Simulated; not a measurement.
# Pd3V, a composed functional: a self-consistent calculation at fixed positions

Program: an electronic-structure code (development build), plane waves with its own PAW datasets. The cell is strained, with displaced atoms. It was generated, and needn't be a real material.

## Input

Lengths are in Å, energies in eV and positions fractional. Keys for the starting density, mixing and convergence are left out.

```yaml
crystal:
  lattice:
    - [-0.002578, 3.728276, -0.001885]
    - [3.728618, -0.002578, 0.002628]
    - [1.860372, 1.864749, -3.75629]
  atoms:
    - { symbol: Pd, position: [0.457226, 0.521296, 0.971044], spin: 1.0 }
    - { symbol: Pd, position: [0.821492, 0.284285, 0.484536], spin: 1.0 }
    - { symbol: Pd, position: [0.175707, 0.735156, 0.547828], spin: 1.0 }
    - { symbol: V, position: [0.027722, 0.05001, 0.009157], spin: 2.0 }
kpoints:
  mp_grid: { grid: [5, 5, 5], shift: [0, 0, 0] }
magnetization:
  spin_polarized: true
scf:
  occupations: { method: gaussian, width: 0.1292 }
hamiltonian:
  pseudopotentials: { kind: paw }
  xc:
    exchange: hjs_pbesol
    correlation: pbesol
    exx: { coeff: 0.282, omega: 0.292 }
basis:
  ecutwfc: 420
```

## Result

- Free energy: -23680.8992 eV per cell, -5920.2248 eV per atom (its zero depends on the PAW datasets)
- Energy extrapolated to zero smearing: -23680.8971 eV per cell
- Valence electrons: 67
- k-points at the start of the run: 63
- Spin: collinear
- Total spin moment of the cell: about 1.0 μB

Electrons near each atom are the smooth valence density's integral over a sphere (radii in Å: Pd 1.40, V 1.40). The spheres may overlap, only waves up to 11 Å⁻¹ are summed, and the values aren't ionic charges. The spin moments are the program's own, from other spheres that don't overlap.

| Atom | Electrons | Spin moment, μB |
|---|---|---|
| Pd 1 | 17.99 | -0.03 |
| Pd 2 | 18.01 | -0.07 |
| Pd 3 | 18.04 | -0.07 |
| V 4 | 12.54 | 1.04 |

Long-wave Fourier components of the smooth valence density, as the integral over the cell of the density times exp(-iG·r), in electrons:

| h k l | d, Å | Re | Im |
|---|---|---|---|
| 0 0 1 | 3.757 | -3.61 | 4.59 |
| 0 1 0 | 3.342 | -7.94 | -0.86 |
| 1 0 1 | 3.341 | -9.13 | -6.97 |
| 1 0 0 | 3.338 | 7.75 | -4.84 |
| 0 1 1 | 3.338 | -5.44 | -3.66 |
| 1 -1 0 | 2.638 | -2.85 | 3.74 |
| 1 1 1 | 2.635 | -2.58 | 2.28 |
| 1 -1 1 | 2.161 | 29.4 | 4.53 |
| 1 1 0 | 2.157 | 27.0 | -2.45 |
| 1 -1 -1 | 2.157 | 28.3 | 5.47 |
| 1 1 2 | 2.157 | 27.8 | -3.59 |
| 0 1 -1 | 2.080 | 3.68 | 1.12 |
| 1 0 2 | 2.080 | 0.24 | -6.54 |
| 1 0 -1 | 2.078 | -11.4 | -2.52 |

This state isn't known to be the ground state.
